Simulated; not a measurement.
# AuGa5CuB, PBE: a self-consistent calculation at fixed positions

Program: an electronic-structure code (development build), plane waves with its own PAW datasets. The cell is a crystal's, with a point defect. It was generated, and needn't be a real material.

## Input

Lengths are in Å, energies in eV and positions fractional. Keys for the starting density, mixing and convergence are left out.

```yaml
crystal:
  lattice:
    - [6.353707, 0.018933, -0.068151]
    - [0.053926, 5.588726, 0.003352]
    - [-0.695458, -1.253386, 3.949557]
  atoms:
    - { symbol: Au, position: [0.006078, 0.982235, 0.98045] }
    - { symbol: Ga, position: [0.150517, 0.273113, 0.812089] }
    - { symbol: Ga, position: [0.861596, 0.73047, 0.206435] }
    - { symbol: Ga, position: [0.501411, 0.506389, 0.507805] }
    - { symbol: Ga, position: [0.686363, 0.15269, 0.884374] }
    - { symbol: Ga, position: [0.305735, 0.862021, 0.116461] }
    - { symbol: Cu, position: [0.500006, 0.514719, 0.022571] }
    - { symbol: B, position: [0.8522, 0.370429, 0.3988] }
kpoints:
  mp_grid: { grid: [3, 4, 5], shift: [0.0, 0.0, 0.5] }
magnetization:
  spin_polarized: false
scf:
  occupations: { method: cold, width: 0.012 }
  lower_state_search: "off"
hamiltonian:
  pseudopotentials: { kind: paw }
  xc: pbe
basis:
  ecutwfc: 420
```

## Result

- Free energy: -38838.5654 eV per cell, -4854.8207 eV per atom (its zero depends on the PAW datasets)
- Energy extrapolated to zero smearing: -38838.5653 eV per cell
- Valence electrons: 106
- k-points at the start of the run: 31
- Spin: not polarised

Electrons near each atom are the smooth valence density's integral over a sphere (radii in Å: Au 1.40, Ga 1.40, Cu 1.40, B 1.15). The spheres may overlap, only waves up to 11 Å⁻¹ are summed, and the values aren't ionic charges.

| Atom | Electrons |
|---|---|
| Au 1 | 18.70 |
| Ga 2 | 12.19 |
| Ga 3 | 12.27 |
| Ga 4 | 12.47 |
| Ga 5 | 12.33 |
| Ga 6 | 12.66 |
| Cu 7 | 19.46 |
| B 8 | 2.41 |

Long-wave Fourier components of the smooth valence density, as its integral over the cell times exp(-iG·r), in electrons:

| h k l | d, Å | Re | Im |
|---|---|---|---|
| 1 0 0 | 6.249 | -5.30 | 0.71 |
| 0 1 0 | 5.328 | -3.41 | 1.55 |
| 1 -1 0 | 4.143 | 33.8 | -2.37 |
| 1 1 0 | 3.971 | 33.8 | -2.16 |
| 0 0 1 | 3.943 | 40.3 | -1.53 |
| 0 1 -1 | 3.758 | -11.4 | -1.38 |
| 1 0 -1 | 3.646 | 2.10 | -4.58 |
| 1 1 -1 | 3.444 | 23.3 | 1.10 |
| 2 0 0 | 3.124 | 17.8 | -0.10 |
| 1 0 1 | 3.091 | 7.38 | -0.89 |
| 1 -1 1 | 3.035 | -6.11 | -0.44 |
| 0 1 1 | 2.792 | 38.4 | 4.28 |
| 2 -1 0 | 2.747 | 6.10 | -5.60 |
| 1 -1 -1 | 2.705 | 22.5 | -1.07 |

This state isn't known to be the ground state.
